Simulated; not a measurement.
# V2As2, r2SCAN: a self-consistent calculation at fixed positions

Program: an electronic-structure code (development build), plane waves with its own PAW datasets. The cell is a known structure type with other elements put in, at an estimated volume. It was generated, and needn't be a real material.

## Input

Lengths are in Å, energies in eV and positions fractional. Keys for the starting density, mixing and convergence are left out.

```yaml
crystal:
  lattice:
    - [1.673742, 2.899002, 0.0]
    - [-1.673742, 2.899002, 0.0]
    - [0.0, 0.0, 5.797963]
  atoms:
    - { symbol: V, position: [0.0, 0.0, 0.0] }
    - { symbol: V, position: [0.0, 0.0, 0.5] }
    - { symbol: As, position: [0.3333, 0.3334, 0.25] }
    - { symbol: As, position: [0.6666, 0.6667, 0.75] }
kpoints:
  mp_grid: { grid: [6, 6, 3], shift: [0.0, 0.0, 0.5] }
magnetization:
  spin_polarized: false
scf:
  occupations: { method: methfessel_paxton, width: 0.1306 }
  lower_state_search: "off"
hamiltonian:
  pseudopotentials: { kind: paw }
  xc: r2scan
basis:
  ecutwfc: 500
```

## Result

- Free energy: -15564.9478 eV per cell, -3891.2369 eV per atom (its zero depends on the PAW datasets)
- Energy extrapolated to zero smearing: -15564.9470 eV per cell
- Valence electrons: 56
- k-points at the start of the run: 26
- Spin: not polarised

Electrons near each atom are the smooth valence density's integral over a sphere (radii in Å: V 1.40, As 1.40). The spheres may overlap, only waves up to 11 Å⁻¹ are summed, and the values aren't ionic charges.

| Atom | Electrons |
|---|---|
| V 1 | 12.70 |
| V 2 | 12.70 |
| As 3 | 14.74 |
| As 4 | 14.74 |

Long-wave Fourier components of the smooth valence density, as the integral over the cell of the density times exp(-iG·r), in electrons:

| h k l | d, Å | Re | Im |
|---|---|---|---|
| 0 1 0 | 2.899 | 6.48 | 0.00 |
| 1 0 0 | 2.899 | 6.48 | 0.00 |
| 1 1 0 | 2.899 | 6.48 | 0.00 |
| 0 0 2 | 2.899 | -3.55 | 0.00 |
| 0 1 1 | 2.593 | -15.7 | 0.00 |
| 0 1 -1 | 2.593 | 15.7 | 0.00 |
| 1 0 1 | 2.593 | -15.7 | 0.00 |
| 1 0 -1 | 2.593 | 15.7 | 0.00 |
| 1 1 1 | 2.593 | 15.7 | 0.00 |
| 1 1 -1 | 2.593 | -15.7 | 0.00 |
| 0 1 2 | 2.050 | 19.0 | 0.00 |
| 0 1 -2 | 2.050 | 19.0 | 0.00 |
| 1 0 2 | 2.050 | 19.0 | 0.00 |
| 1 0 -2 | 2.050 | 19.0 | 0.00 |

This state isn't known to be the ground state.
